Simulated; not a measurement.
# Ca4B24, a composed functional: a self-consistent calculation at fixed positions

Program: an electronic-structure code (development build), plane waves with its own PAW datasets. The cell is strained, with displaced atoms. It was generated, and needn't be a real material.

## Input

Lengths are in Å, energies in eV and positions fractional. Keys for the starting density, mixing and convergence are left out.

```yaml
crystal:
  lattice:
    - [4.172776, 0.156037, -4.379005]
    - [0.191526, 8.484998, -0.120548]
    - [3.976458, 0.035489, 4.182687]
  atoms:
    - { symbol: Ca, position: [0.021825, 0.994788, 0.012842] }
    - { symbol: Ca, position: [0.995564, 0.464313, 0.997237] }
    - { symbol: Ca, position: [0.501109, 0.992108, 0.506363] }
    - { symbol: Ca, position: [0.521921, 0.477015, 0.493014] }
    - { symbol: B, position: [0.153236, 0.254621, 0.339914] }
    - { symbol: B, position: [0.14565, 0.741786, 0.318926] }
    - { symbol: B, position: [0.663042, 0.251302, 0.881756] }
    - { symbol: B, position: [0.669464, 0.735452, 0.870994] }
    - { symbol: B, position: [0.353261, 0.271518, 0.125324] }
    - { symbol: B, position: [0.357235, 0.760093, 0.164207] }
    - { symbol: B, position: [0.837162, 0.258671, 0.677934] }
    - { symbol: B, position: [0.855765, 0.767443, 0.661106] }
    - { symbol: B, position: [0.326517, 0.249207, 0.847295] }
    - { symbol: B, position: [0.355285, 0.788413, 0.862039] }
    - { symbol: B, position: [0.840331, 0.251332, 0.349843] }
    - { symbol: B, position: [0.866588, 0.741064, 0.38561] }
    - { symbol: B, position: [0.179172, 0.281384, 0.653341] }
    - { symbol: B, position: [0.137847, 0.74508, 0.670737] }
    - { symbol: B, position: [0.651452, 0.222104, 0.180719] }
    - { symbol: B, position: [0.686571, 0.745433, 0.124069] }
    - { symbol: B, position: [0.991311, 0.094557, 0.516933] }
    - { symbol: B, position: [0.000718, 0.592432, 0.513826] }
    - { symbol: B, position: [0.467301, 0.100705, 0.957441] }
    - { symbol: B, position: [0.503965, 0.591525, 0.96949] }
    - { symbol: B, position: [0.976649, 0.401511, 0.484463] }
    - { symbol: B, position: [0.029147, 0.900222, 0.482407] }
    - { symbol: B, position: [0.532695, 0.407989, 0.95331] }
    - { symbol: B, position: [0.506609, 0.867007, 0.012572] }
kpoints:
  mp_grid: { grid: [3, 2, 3], shift: [0.0, 0.5, 0.0] }
magnetization:
  spin_polarized: false
scf:
  occupations: { method: methfessel_paxton, width: 0.1784 }
  lower_state_search: "off"
hamiltonian:
  pseudopotentials: { kind: paw }
  xc: { exchange: pbe, correlation: none }
basis:
  ecutwfc: 420
```

## Result

- Free energy: -10806.6921 eV per cell, -385.9533 eV per atom (its zero depends on the PAW datasets)
- Energy extrapolated to zero smearing: -10806.6926 eV per cell
- Valence electrons: 112
- k-points at the start of the run: 9
- Spin: not polarised

Electrons near each atom are the smooth valence density's integral over a sphere (radii in Å: Ca 1.40, B 1.15). The spheres may overlap, only waves up to 11 Å⁻¹ are summed, and the values aren't ionic charges.

| Atom | Electrons |
|---|---|
| Ca 1 | 8.39 |
| Ca 2 | 8.44 |
| Ca 3 | 8.36 |
| Ca 4 | 8.40 |
| B 5 | 3.14 |
| B 6 | 3.31 |
| B 7 | 3.63 |
| B 8 | 3.78 |
| B 9 | 3.38 |
| B 10 | 3.46 |
| B 11 | 3.19 |
| B 12 | 3.48 |
| B 13 | 3.92 |
| B 14 | 3.66 |
| B 15 | 3.59 |
| B 16 | 3.70 |
| B 17 | 3.48 |
| B 18 | 3.35 |
| B 19 | 3.41 |
| B 20 | 3.65 |
| B 21 | 3.09 |
| B 22 | 3.45 |
| B 23 | 3.21 |
| B 24 | 3.32 |
| B 25 | 3.47 |
| B 26 | 3.40 |
| B 27 | 3.47 |
| B 28 | 4.09 |

Long-wave Fourier components of the smooth valence density, as its integral over the cell times exp(-iG·r), in electrons:

| h k l | d, Å | Re | Im |
|---|---|---|---|
| 0 1 0 | 8.476 | -0.56 | -2.15 |
| 1 0 0 | 6.035 | 0.79 | 0.91 |
| 0 0 1 | 5.764 | 1.52 | 1.17 |
| 1 1 0 | 5.042 | -0.30 | -3.11 |
| 1 -1 0 | 4.799 | -0.31 | -3.23 |
| 0 1 1 | 4.798 | 0.69 | -0.84 |
| 0 1 -1 | 4.736 | -0.09 | 0.45 |
| 1 0 -1 | 4.276 | 1.02 | -0.21 |
| 0 2 0 | 4.238 | -0.39 | 8.22 |
| 1 0 1 | 4.068 | 1.31 | -2.89 |
| 1 1 -1 | 3.859 | -0.21 | -1.94 |
| 1 -1 -1 | 3.777 | 0.67 | 1.75 |
| 1 1 1 | 3.734 | -0.10 | -5.51 |
| 1 -1 1 | 3.605 | 1.98 | 2.35 |

This state isn't known to be the ground state.
